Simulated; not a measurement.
# Cu2Sc2O4, r2SCAN: a self-consistent calculation at fixed positions

Program: an electronic-structure code (development build), plane waves with its own PAW datasets. The cell matches entry 4000162 of the Crystallography Open Database, at 1.017 times its volume per atom.

## Input

Lengths are in Å, energies in eV and positions fractional. Keys for the starting density, mixing and convergence are left out.

```yaml
crystal:
  lattice:
    - [3.23653192, 0.0, 0.0]
    - [-1.61826596, 2.80291589, 0.0]
    - [0.0, 0.0, 11.4699666]
  atoms:
    - { symbol: Cu, position: [0.3333, 0.6667, 0.25] }
    - { symbol: Cu, position: [0.6666, 0.3333, 0.75] }
    - { symbol: Sc, position: [0.0, 0.0, 0.0] }
    - { symbol: Sc, position: [0.0, 0.0, 0.5] }
    - { symbol: O, position: [0.3333, 0.6667, 0.08953] }
    - { symbol: O, position: [0.6666, 0.3333, 0.58953] }
    - { symbol: O, position: [0.3333, 0.6667, 0.41047] }
    - { symbol: O, position: [0.6667, 0.3334, 0.91047] }
kpoints:
  mp_grid: { grid: [6, 6, 2], shift: [0.0, 0.0, 0.0] }
magnetization:
  spin_polarized: true
scf:
  occupations: { method: fermi_dirac, width: 0.0985 }
hamiltonian:
  pseudopotentials: { kind: paw }
  xc: r2scan
basis:
  ecutwfc: 500
```

## Result

- Free energy: -19828.3341 eV per cell, -2478.5418 eV per atom (its zero depends on the PAW datasets)
- Energy extrapolated to zero smearing: -19828.3341 eV per cell
- Valence electrons: 84
- k-points at the start of the run: 40
- Spin: collinear, with every site's spin moment under 0.01 μB

Electrons near each atom are the smooth valence density's integral over a sphere (radii in Å: Cu 1.40, Sc 1.40, O 0.95). The spheres may overlap, only waves up to 11 Å⁻¹ are summed, and the values aren't ionic charges.

| Atom | Electrons |
|---|---|
| Cu 1 | 18.96 |
| Cu 2 | 18.96 |
| Sc 3 | 9.86 |
| Sc 4 | 9.86 |
| O 5 | 5.80 |
| O 6 | 5.80 |
| O 7 | 5.80 |
| O 8 | 5.80 |

Long-wave Fourier components of the smooth valence density, as its integral over the cell times exp(-iG·r), in electrons:

| h k l | d, Å | Re | Im |
|---|---|---|---|
| 0 0 2 | 5.735 | -7.15 | 0.00 |
| 0 0 4 | 2.868 | 29.7 | 0.00 |
| 1 0 0 | 2.803 | -11.0 | -0.01 |
| 1 -1 0 | 2.803 | -11.0 | -0.01 |
| 0 1 0 | 2.803 | -11.0 | 0.00 |
| 1 0 1 | 2.723 | -31.8 | -0.01 |
| 1 0 -1 | 2.723 | 31.8 | 0.01 |
| 1 -1 1 | 2.723 | 31.8 | 0.01 |
| 1 -1 -1 | 2.723 | -31.8 | -0.01 |
| 0 1 1 | 2.723 | 31.8 | 0.00 |
| 0 1 -1 | 2.723 | -31.8 | 0.00 |
| 1 0 2 | 2.518 | 20.6 | 0.01 |
| 1 0 -2 | 2.518 | 20.6 | 0.00 |
| 1 -1 2 | 2.518 | 20.6 | 0.00 |

This state isn't known to be the ground state.
